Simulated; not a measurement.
# Mg4Tl4, PBE: a self-consistent calculation at fixed positions

Program: an electronic-structure code (development build), plane waves with its own PAW datasets. The cell is strained, with displaced atoms. It was generated, and needn't be a real material.

## Input

Lengths are in Å, energies in eV and positions fractional. Keys for the starting density, mixing and convergence are left out.

```yaml
crystal:
  lattice:
    - [7.281041, 3.648289, 0.01]
    - [0.004676, 7.287225, -0.011737]
    - [0.007934, -0.005869, 3.640046]
  atoms:
    - { symbol: Mg, position: [0.007219, 0.990398, 0.019034] }
    - { symbol: Mg, position: [0.995077, 0.494387, 0.982038] }
    - { symbol: Mg, position: [0.503308, 0.239079, 0.00697] }
    - { symbol: Mg, position: [0.485533, 0.767022, 0.014654] }
    - { symbol: Tl, position: [0.249083, 0.126658, 0.500628] }
    - { symbol: Tl, position: [0.241125, 0.628978, 0.506373] }
    - { symbol: Tl, position: [0.751273, 0.369038, 0.517692] }
    - { symbol: Tl, position: [0.752084, 0.878964, 0.486607] }
kpoints:
  mp_grid: { grid: [3, 3, 5], shift: [0.5, 0.0, 0.0] }
magnetization:
  spin_polarized: false
scf:
  occupations: { method: fermi_dirac }
  lower_state_search: "off"
hamiltonian:
  pseudopotentials: { kind: paw }
  xc: pbe
basis:
  ecutwfc: 420
```

## Result

- Free energy: -53472.0657 eV per cell, -6684.0082 eV per atom (its zero depends on the PAW datasets)
- Energy extrapolated to zero smearing: -53472.0288 eV per cell
- Valence electrons: 92
- k-points at the start of the run: 23
- Spin: not polarised

Electrons near each atom are the smooth valence density's integral over a sphere (radii in Å: Mg 1.40, Tl 1.40). The spheres may overlap, only waves up to 11 Å⁻¹ are summed, and the values aren't ionic charges.

| Atom | Electrons |
|---|---|
| Mg 1 | 8.82 |
| Mg 2 | 8.80 |
| Mg 3 | 8.80 |
| Mg 4 | 8.79 |
| Tl 5 | 11.39 |
| Tl 6 | 11.37 |
| Tl 7 | 11.36 |
| Tl 8 | 11.38 |

Long-wave Fourier components of the smooth valence density, as its integral over the cell times exp(-iG·r), in electrons:

| h k l | d, Å | Re | Im |
|---|---|---|---|
| 1 0 0 | 7.279 | 0.98 | -0.76 |
| 1 1 0 | 6.520 | -0.31 | 0.34 |
| 0 1 0 | 6.513 | 2.19 | -0.18 |
| 2 1 0 | 4.041 | -0.28 | -0.01 |
| 1 -1 0 | 4.037 | -3.08 | -0.99 |
| 1 2 0 | 3.644 | -2.85 | 1.35 |
| 0 0 1 | 3.640 | -2.75 | -0.50 |
| 2 0 0 | 3.639 | -2.75 | 0.17 |
| 1 0 1 | 3.261 | -0.64 | 0.40 |
| 2 2 0 | 3.260 | -0.54 | 0.75 |
| 0 2 0 | 3.256 | -0.54 | 1.94 |
| 1 0 -1 | 3.250 | -0.66 | -1.52 |
| 0 1 -1 | 3.184 | -0.41 | 3.33 |
| 1 1 -1 | 3.179 | -1.13 | -0.42 |

This state isn't known to be the ground state.
